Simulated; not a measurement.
# Ta2I4O2, PBE with spin-orbit coupling: a self-consistent calculation at fixed positions

Program: an electronic-structure code (development build), plane waves with its own PAW datasets. The cell is a slab in vacuum. It was generated, and needn't be a real material.

## Input

Lengths are in Å, energies in eV and positions fractional. Keys for the starting density, mixing and convergence are left out.

```yaml
crystal:
  lattice:
    - [7.637834, 0.0, 0.0]
    - [0.135144, 3.891132, 0.0]
    - [0.0, 0.0, 17.100202]
  atoms:
    - { symbol: Ta, position: [0.964417, 0.420938, 0.374186] }
    - { symbol: Ta, position: [0.56443, 0.415065, 0.37329] }
    - { symbol: I, position: [0.976276, 0.044673, 0.054235] }
    - { symbol: I, position: [0.238459, 0.496669, 0.25773] }
    - { symbol: I, position: [0.459069, 0.062871, 0.075455] }
    - { symbol: I, position: [0.760357, 0.474596, 0.247605] }
    - { symbol: O, position: [0.971402, 0.936178, 0.377548] }
    - { symbol: O, position: [0.563844, 0.92207, 0.371485] }
kpoints:
  mp_grid: { grid: [3, 5, 1], shift: [0.5, 0.5, 0.0] }
magnetization:
  noncollinear: true
  spin_orbit: true
scf:
  occupations: { method: fermi_dirac }
hamiltonian:
  pseudopotentials: { kind: paw_fr }
  xc: pbe
basis:
  ecutwfc: 420
```

## Result

- Free energy: -51107.4837 eV per cell, -6388.4355 eV per atom (its zero depends on the PAW datasets)
- Energy extrapolated to zero smearing: -51107.3485 eV per cell
- Valence electrons: 106
- k-points at the start of the run: 8
- Spin: spinor wavefunctions, with every site's spin moment under 0.01 μB

Electrons near each atom are the smooth valence density's integral over a sphere (radii in Å: Ta 1.40, I 1.40, O 0.95). The spheres may overlap, only waves up to 11 Å⁻¹ are summed, and the values aren't ionic charges.

| Atom | Electrons |
|---|---|
| Ta 1 | 11.37 |
| Ta 2 | 11.34 |
| I 3 | 14.91 |
| I 4 | 15.04 |
| I 5 | 14.92 |
| I 6 | 15.16 |
| O 7 | 5.75 |
| O 8 | 5.75 |

Long-wave Fourier components of the smooth valence density, as the integral over the cell of the density times exp(-iG·r), in electrons:

| h k l | d, Å | Re | Im |
|---|---|---|---|
| 0 0 1 | 17.100 | 4.06 | -72.9 |
| 0 0 2 | 8.550 | -10.5 | 13.3 |
| 1 0 0 | 7.633 | 3.48 | 8.74 |
| 1 0 1 | 6.970 | 6.30 | -8.51 |
| 1 0 -1 | 6.970 | -6.02 | -6.69 |
| 0 0 3 | 5.700 | 34.3 | -19.9 |
| 1 0 2 | 5.694 | -7.99 | 2.91 |
| 1 0 -2 | 5.694 | 11.0 | -3.84 |
| 1 0 3 | 4.567 | 9.60 | 6.47 |
| 1 0 -3 | 4.567 | 0.66 | 2.15 |
| 0 0 4 | 4.275 | -4.48 | -27.4 |
| 0 1 0 | 3.891 | -6.31 | -14.0 |
| 2 0 0 | 3.817 | 19.0 | 5.09 |
| 0 1 1 | 3.794 | 16.5 | 13.7 |

This state isn't known to be the ground state.
